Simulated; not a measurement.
# SbTe6Na, r2SCAN: a self-consistent calculation at fixed positions

Program: an electronic-structure code (development build), plane waves with its own PAW datasets. The cell is a known structure type with other elements put in, then strained and with its atoms displaced. It was generated, and needn't be a real material.

## Input

Lengths are in Å, energies in eV and positions fractional. Keys for the starting density, mixing and convergence are left out.

```yaml
crystal:
  lattice:
    - [-0.024725, 5.372317, 5.393094]
    - [5.333661, 0.004905, 5.363463]
    - [5.330193, 5.339219, 0.008373]
  atoms:
    - { symbol: Sb, position: [0.013161, 0.99391, 0.002618] }
    - { symbol: Te, position: [0.78391, 0.216775, 0.224293] }
    - { symbol: Te, position: [0.212445, 0.800929, 0.224176] }
    - { symbol: Te, position: [0.213059, 0.789364, 0.77893] }
    - { symbol: Te, position: [0.797885, 0.21048, 0.764593] }
    - { symbol: Te, position: [0.198039, 0.223559, 0.78635] }
    - { symbol: Te, position: [0.78566, 0.776055, 0.207086] }
    - { symbol: Na, position: [0.496925, 0.496906, 0.49715] }
kpoints:
  mp_grid: { grid: [3, 3, 3], shift: [0.0, 0.0, 0.5] }
magnetization:
  spin_polarized: false
scf:
  occupations: { method: fermi_dirac, width: 0.1281 }
  lower_state_search: "off"
hamiltonian:
  pseudopotentials: { kind: paw }
  xc: r2scan
basis:
  ecutwfc: 500
```

## Result

- Free energy: -49942.2021 eV per cell, -6242.7753 eV per atom (its zero depends on the PAW datasets)
- Energy extrapolated to zero smearing: -49942.1058 eV per cell
- Valence electrons: 120
- k-points at the start of the run: 14
- Spin: not polarised

Electrons near each atom are the smooth valence density's integral over a sphere (radii in Å: Sb 1.40, Te 1.40, Na 1.40). The spheres may overlap, only waves up to 11 Å⁻¹ are summed, and the values aren't ionic charges.

| Atom | Electrons |
|---|---|
| Sb 1 | 14.86 |
| Te 2 | 14.29 |
| Te 3 | 14.41 |
| Te 4 | 14.36 |
| Te 5 | 14.23 |
| Te 6 | 14.43 |
| Te 7 | 14.26 |
| Na 8 | 8.31 |

Long-wave Fourier components of the smooth valence density, as its integral over the cell times exp(-iG·r), in electrons:

| h k l | d, Å | Re | Im |
|---|---|---|---|
| 1 0 0 | 6.220 | 25.7 | -0.99 |
| 1 1 1 | 6.181 | 18.0 | -1.07 |
| 0 1 0 | 6.174 | 23.3 | -0.03 |
| 0 0 1 | 6.169 | 19.8 | -0.20 |
| 1 1 0 | 5.374 | 48.9 | -3.56 |
| 1 0 1 | 5.353 | 48.3 | 0.88 |
| 0 1 1 | 5.344 | 48.0 | 1.84 |
| 2 1 1 | 3.806 | -0.69 | -2.31 |
| 1 0 -1 | 3.797 | -0.27 | -3.18 |
| 1 -1 0 | 3.792 | 0.60 | -0.82 |
| 1 2 1 | 3.782 | -1.80 | -1.95 |
| 0 1 -1 | 3.779 | -0.93 | 2.22 |
| 1 1 2 | 3.772 | -2.86 | 2.39 |
| 2 1 0 | 3.249 | -1.24 | -3.47 |

This state isn't known to be the ground state.
